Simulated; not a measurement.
# In2Tl2Se4S, PBE: a self-consistent calculation at fixed positions

Program: an electronic-structure code (development build), plane waves with its own PAW datasets. The cell is a crystal's, with a point defect. It was generated, and needn't be a real material.

## Input

Lengths are in Å, energies in eV and positions fractional. Keys for the starting density, mixing and convergence are left out.

```yaml
crystal:
  lattice:
    - [-4.244532, 4.104135, 3.566511]
    - [4.137261, -4.257985, 3.621445]
    - [4.283565, 4.297019, -3.747955]
  atoms:
    - { symbol: In, position: [0.750046, 0.260022, 0.503209] }
    - { symbol: In, position: [0.232415, 0.749586, 0.48427] }
    - { symbol: Tl, position: [0.261678, 0.255538, 0.009439] }
    - { symbol: Tl, position: [0.758779, 0.758975, 0.998942] }
    - { symbol: Se, position: [0.665224, 0.170433, 0.834796] }
    - { symbol: Se, position: [0.169972, 0.325701, 0.493748] }
    - { symbol: Se, position: [0.336949, 0.832535, 0.156171] }
    - { symbol: Se, position: [0.837099, 0.678172, 0.506078] }
    - { symbol: S, position: [0.815011, 0.42945, 0.20919] }
kpoints:
  mp_grid: { grid: [4, 4, 3], shift: [0.5, 0.0, 0.5] }
magnetization:
  spin_polarized: false
scf:
  occupations: { method: methfessel_paxton, width: 0.0963 }
  lower_state_search: "off"
hamiltonian:
  pseudopotentials: { kind: paw }
  xc: pbe
basis:
  ecutwfc: 420
```

## Result

- Free energy: -56863.5794 eV per cell, -6318.1755 eV per atom (its zero depends on the PAW datasets)
- Energy extrapolated to zero smearing: -56863.5794 eV per cell
- Valence electrons: 122
- k-points at the start of the run: 24
- Spin: not polarised

Electrons near each atom are the smooth valence density's integral over a sphere (radii in Å: In 1.40, Tl 1.40, Se 1.40, S 1.32). The spheres may overlap, only waves up to 11 Å⁻¹ are summed, and the values aren't ionic charges.

| Atom | Electrons |
|---|---|
| In 1 | 11.41 |
| In 2 | 11.54 |
| Tl 3 | 11.13 |
| Tl 4 | 11.14 |
| Se 5 | 15.03 |
| Se 6 | 14.88 |
| Se 7 | 14.90 |
| Se 8 | 15.15 |
| S 9 | 5.64 |

Long-wave Fourier components of the smooth valence density, as its integral over the cell times exp(-iG·r), in electrons:

| h k l | d, Å | Re | Im |
|---|---|---|---|
| 0 0 1 | 5.969 | -12.6 | -5.73 |
| 1 -1 0 | 5.920 | -16.9 | -5.59 |
| 0 1 -1 | 5.576 | 1.27 | -4.13 |
| 1 0 -1 | 5.545 | -3.53 | 2.79 |
| 0 1 0 | 5.385 | -3.51 | -1.98 |
| 1 0 0 | 5.345 | 2.43 | 3.99 |
| 1 -1 -1 | 4.209 | 9.40 | -2.17 |
| 1 -1 1 | 4.198 | 7.18 | 3.40 |
| 1 1 -1 | 3.590 | 18.3 | -1.07 |
| 0 1 -2 | 3.410 | -29.8 | 1.37 |
| 1 0 -2 | 3.406 | 30.8 | -3.63 |
| 1 -2 1 | 3.354 | 38.3 | -1.95 |
| 2 -1 -1 | 3.334 | -29.6 | 1.33 |
| 1 -2 0 | 3.314 | -30.1 | 0.78 |

This state isn't known to be the ground state.
